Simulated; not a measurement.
# InRb2Cl6Na, PBE: a self-consistent calculation at fixed positions

Program: an electronic-structure code (development build), plane waves with its own PAW datasets. The cell is a known structure type with other elements put in, then strained and with its atoms displaced. It was generated, and needn't be a real material.

## Input

Lengths are in Å, energies in eV and positions fractional. Keys for the starting density, mixing and convergence are left out.

```yaml
crystal:
  lattice:
    - [0.009611, 5.366477, 5.393807]
    - [5.264549, 0.073515, 5.329903]
    - [5.284264, 5.322287, 0.0538]
  atoms:
    - { symbol: In, position: [0.534923, 0.492688, 0.448862] }
    - { symbol: Rb, position: [0.240251, 0.276732, 0.223061] }
    - { symbol: Rb, position: [0.75097, 0.759621, 0.701723] }
    - { symbol: Cl, position: [0.754979, 0.201992, 0.272584] }
    - { symbol: Cl, position: [0.21237, 0.76317, 0.276202] }
    - { symbol: Cl, position: [0.258978, 0.782233, 0.698322] }
    - { symbol: Cl, position: [0.741774, 0.265514, 0.763536] }
    - { symbol: Cl, position: [0.28936, 0.189858, 0.805008] }
    - { symbol: Cl, position: [0.807855, 0.699285, 0.318391] }
    - { symbol: Na, position: [0.953531, 0.970138, 0.059731] }
kpoints:
  mp_grid: { grid: [3, 3, 3], shift: [0.5, 0.0, 0.0] }
magnetization:
  spin_polarized: false
scf:
  occupations: { method: fermi_dirac }
  lower_state_search: "off"
hamiltonian:
  pseudopotentials: { kind: paw }
  xc: pbe
basis:
  ecutwfc: 420
```

## Result

- Free energy: -20110.0204 eV per cell, -2011.0020 eV per atom (its zero depends on the PAW datasets)
- Energy extrapolated to zero smearing: -20110.0200 eV per cell
- Valence electrons: 82
- k-points at the start of the run: 14
- Spin: not polarised

Electrons near each atom are the smooth valence density's integral over a sphere (radii in Å: In 1.40, Rb 1.40, Cl 1.28, Na 1.40). The spheres may overlap, only waves up to 11 Å⁻¹ are summed, and the values aren't ionic charges.

| Atom | Electrons |
|---|---|
| In 1 | 11.10 |
| Rb 2 | 7.43 |
| Rb 3 | 7.46 |
| Cl 4 | 6.24 |
| Cl 5 | 6.19 |
| Cl 6 | 6.15 |
| Cl 7 | 6.18 |
| Cl 8 | 6.16 |
| Cl 9 | 6.26 |
| Na 10 | 8.58 |

Long-wave Fourier components of the smooth valence density, as its integral over the cell times exp(-iG·r), in electrons:

| h k l | d, Å | Re | Im |
|---|---|---|---|
| 1 1 1 | 6.176 | 1.06 | -1.02 |
| 1 0 0 | 6.161 | -0.82 | 4.50 |
| 0 0 1 | 6.094 | -7.48 | -6.29 |
| 0 1 0 | 6.064 | -0.40 | 1.32 |
| 1 1 0 | 5.334 | 14.9 | 3.19 |
| 1 0 1 | 5.307 | 13.7 | -10.1 |
| 0 1 1 | 5.269 | 15.5 | -3.89 |
| 2 1 1 | 3.804 | 18.7 | 9.45 |
| 1 0 -1 | 3.752 | 14.2 | 0.64 |
| 1 1 2 | 3.750 | 13.3 | 0.03 |
| 1 2 1 | 3.745 | 17.0 | 1.38 |
| 1 -1 0 | 3.729 | 15.4 | -6.85 |
| 0 1 -1 | 3.721 | 16.4 | -8.96 |
| 2 1 0 | 3.231 | -4.35 | 8.47 |

This state isn't known to be the ground state.
